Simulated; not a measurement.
# F6Cs2Cu, PBE: a self-consistent calculation at fixed positions

Program: an electronic-structure code (development build), plane waves with its own PAW datasets. The cell matches entry 1540258 of the Crystallography Open Database, at 1.000 times its volume per atom.

## Input

Lengths are in Å, energies in eV and positions fractional. Keys for the starting density, mixing and convergence are left out.

```yaml
crystal:
  lattice:
    - [-3.137926, 3.137926, 4.434677]
    - [3.137926, -3.137926, 4.434677]
    - [3.137926, 3.137926, -4.434677]
  atoms:
    - { symbol: F, position: [0.199, 0.199, 0.0] }
    - { symbol: F, position: [0.801, 0.801, 0.0] }
    - { symbol: F, position: [0.197, 0.197, 0.394] }
    - { symbol: F, position: [0.197, 0.803, 0.0] }
    - { symbol: F, position: [0.803, 0.803, 0.606] }
    - { symbol: F, position: [0.803, 0.197, 0.0] }
    - { symbol: Cs, position: [0.75, 0.25, 0.5] }
    - { symbol: Cs, position: [0.25, 0.75, 0.5] }
    - { symbol: Cu, position: [0.0, 0.0, 0.0] }
kpoints:
  mp_grid: { grid: [4, 4, 4], shift: [0.0, 0.0, 0.0] }
magnetization:
  spin_polarized: false
scf:
  occupations: { method: fermi_dirac }
  lower_state_search: "off"
hamiltonian:
  pseudopotentials: { kind: paw }
  xc: pbe
basis:
  ecutwfc: 420
```

## Result

- Free energy: -22817.5391 eV per cell, -2535.2821 eV per atom (its zero depends on the PAW datasets)
- Energy extrapolated to zero smearing: -22817.4308 eV per cell
- Valence electrons: 79
- k-points at the start of the run: 13
- Spin: not polarised

Electrons near each atom are the smooth valence density's integral over a sphere (radii in Å: F 0.96, Cs 1.40, Cu 1.40). The spheres may overlap, only waves up to 11 Å⁻¹ are summed, and the values aren't ionic charges.

| Atom | Electrons |
|---|---|
| F 1 | 6.70 |
| F 2 | 6.70 |
| F 3 | 6.70 |
| F 4 | 6.70 |
| F 5 | 6.70 |
| F 6 | 6.70 |
| Cs 7 | 6.68 |
| Cs 8 | 6.68 |
| Cu 9 | 21.58 |

Long-wave Fourier components of the smooth valence density, as its integral over the cell times exp(-iG·r), in electrons:

| h k l | d, Å | Re | Im |
|---|---|---|---|
| 0 1 0 | 5.123 | 29.4 | 0.00 |
| 0 1 -1 | 5.123 | 29.4 | 0.00 |
| 1 0 0 | 5.123 | 29.4 | 0.00 |
| 1 0 -1 | 5.123 | 29.4 | 0.00 |
| 0 0 1 | 4.438 | 21.0 | 0.00 |
| 1 -1 0 | 4.438 | 21.0 | 0.00 |
| 1 1 -1 | 4.435 | 20.8 | 0.00 |
| 1 -1 1 | 3.138 | 14.6 | 0.00 |
| 1 -1 -1 | 3.138 | 14.6 | 0.00 |
| 0 2 -1 | 3.137 | 14.4 | 0.00 |
| 1 1 0 | 3.137 | 14.4 | 0.00 |
| 1 1 -2 | 3.137 | 14.4 | 0.00 |
| 2 0 -1 | 3.137 | 14.4 | 0.00 |
| 2 -1 0 | 2.676 | 11.4 | 0.00 |

This state isn't known to be the ground state.
